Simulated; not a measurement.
# As2BRu2, PBE: a self-consistent calculation at fixed positions

Program: an electronic-structure code (development build), plane waves with its own PAW datasets. The cell is a slab in vacuum. It was generated, and needn't be a real material.

## Input

Lengths are in Å, energies in eV and positions fractional. Keys for the starting density, mixing and convergence are left out.

```yaml
crystal:
  lattice:
    - [5.046691, 0.0, 0.0]
    - [0.011536, 5.967666, 0.0]
    - [0.0, 0.0, 15.52569025]
  atoms:
    - { symbol: As, position: [0.245285, 0.293021, 0.45739756] }
    - { symbol: As, position: [0.275926, 0.915865, 0.54260244] }
    - { symbol: B, position: [0.771135, 0.127075, 0.49566383] }
    - { symbol: Ru, position: [0.011573, 0.574946, 0.49697613] }
    - { symbol: Ru, position: [0.508198, 0.618602, 0.50585948] }
kpoints:
  mp_grid: { grid: [4, 3, 1], shift: [0.0, 0.5, 0.0] }
magnetization:
  spin_polarized: false
scf:
  occupations: { method: fermi_dirac }
hamiltonian:
  pseudopotentials: { kind: paw }
  xc: pbe
basis:
  ecutwfc: 420
efield:
  axis: 3
  dipole_correction: true
```

## Result

- Free energy: -21616.4743 eV per cell, -4323.2949 eV per atom (its zero depends on the PAW datasets)
- Energy extrapolated to zero smearing: -21616.3893 eV per cell
- Valence electrons: 65
- k-points at the start of the run: 7
- Spin: not polarised

Electrons near each atom are the smooth valence density's integral over a sphere (radii in Å: As 1.40, B 1.15, Ru 1.40). The spheres may overlap, only waves up to 11 Å⁻¹ are summed, and the values aren't ionic charges.

| Atom | Electrons |
|---|---|
| As 1 | 14.35 |
| As 2 | 14.20 |
| B 3 | 1.95 |
| Ru 4 | 15.27 |
| Ru 5 | 15.22 |

Long-wave Fourier components of the smooth valence density, as its integral over the cell times exp(-iG·r), in electrons:

| h k l | d, Å | Re | Im |
|---|---|---|---|
| 0 0 1 | 15.526 | -62.6 | 0.20 |
| 0 0 2 | 7.763 | 55.9 | -0.38 |
| 0 1 0 | 5.968 | -13.1 | 8.00 |
| 0 1 1 | 5.570 | 7.79 | -4.34 |
| 0 1 -1 | 5.570 | 18.4 | -11.7 |
| 0 0 3 | 5.175 | -46.4 | 0.52 |
| 1 0 0 | 5.047 | -1.42 | -23.5 |
| 1 0 1 | 4.800 | 1.32 | 20.9 |
| 1 0 -1 | 4.800 | 1.37 | 23.6 |
| 0 1 2 | 4.731 | -3.28 | 1.32 |
| 0 1 -2 | 4.731 | -22.8 | 14.9 |
| 1 0 2 | 4.231 | -1.07 | -16.4 |
| 1 0 -2 | 4.231 | -1.17 | -21.5 |
| 0 1 3 | 3.910 | 0.09 | 0.70 |

This state isn't known to be the ground state.
